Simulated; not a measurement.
# Tb4Ge4, a composed functional: a self-consistent calculation at fixed positions

Program: an electronic-structure code (development build), plane waves with its own PAW datasets. The cell is strained, with displaced atoms. It was generated, and needn't be a real material.

## Input

Lengths are in Å, energies in eV and positions fractional. Keys for the starting density, mixing and convergence are left out.

```yaml
crystal:
  lattice:
    - [6.250938, 5.199834, -0.003705]
    - [2.084653, -5.201046, 0.001148]
    - [0.002342, 0.002625, -7.621524]
  atoms:
    - { symbol: Tb, position: [0.033188, 0.758828, 0.743002] }
    - { symbol: Tb, position: [0.558949, 0.284344, 0.759661] }
    - { symbol: Tb, position: [0.436176, 0.681115, 0.263521] }
    - { symbol: Tb, position: [0.888499, 0.20049, 0.233986] }
    - { symbol: Ge, position: [0.178031, 0.376898, 0.689064] }
    - { symbol: Ge, position: [0.759105, 0.881512, 0.760146] }
    - { symbol: Ge, position: [0.317528, 0.162052, 0.291574] }
    - { symbol: Ge, position: [0.758256, 0.589731, 0.263544] }
kpoints:
  mp_grid: { grid: [3, 4, 3], shift: [0.5, 0.5, 0.5] }
magnetization:
  spin_polarized: false
scf:
  occupations: { method: gaussian, width: 0.2401 }
  lower_state_search: standard
hamiltonian:
  pseudopotentials: { kind: paw }
  xc: { exchange: r2scan, correlation: pbe }
basis:
  ecutwfc: 500
```

## Result

- Free energy: -57006.4103 eV per cell, -7125.8013 eV per atom (its zero depends on the PAW datasets)
- Energy extrapolated to zero smearing: -57006.1393 eV per cell
- Valence electrons: 132
- k-points at the start of the run: 18
- Spin: not polarised

Electrons near each atom are the smooth valence density's integral over a sphere (radii in Å: Tb 1.40, Ge 1.40). The spheres may overlap, only waves up to 11 Å⁻¹ are summed, and the values aren't ionic charges.

| Atom | Electrons |
|---|---|
| Tb 1 | 16.78 |
| Tb 2 | 16.57 |
| Tb 3 | 16.68 |
| Tb 4 | 16.64 |
| Ge 5 | 12.67 |
| Ge 6 | 12.84 |
| Ge 7 | 12.67 |
| Ge 8 | 12.84 |

Long-wave Fourier components of the smooth valence density, as its integral over the cell times exp(-iG·r), in electrons:

| h k l | d, Å | Re | Im |
|---|---|---|---|
| 1 0 0 | 7.737 | -0.10 | 9.54 |
| 0 0 1 | 7.622 | -8.12 | -0.39 |
| 1 0 1 | 5.432 | 1.10 | 22.2 |
| 1 0 -1 | 5.427 | -0.79 | -4.41 |
| 0 1 0 | 5.332 | -8.01 | -4.38 |
| 1 -1 0 | 5.201 | 15.6 | -1.52 |
| 0 1 -1 | 4.369 | 8.32 | -2.70 |
| 0 1 1 | 4.369 | -0.98 | 5.69 |
| 1 -1 1 | 4.297 | 14.6 | 0.03 |
| 1 -1 -1 | 4.295 | -21.5 | -0.77 |
| 1 1 0 | 3.869 | -2.33 | 9.96 |
| 2 0 0 | 3.868 | -2.23 | 10.5 |
| 0 0 2 | 3.811 | -92.7 | 1.18 |
| 2 -1 0 | 3.722 | -2.35 | 5.41 |

This state isn't known to be the ground state.
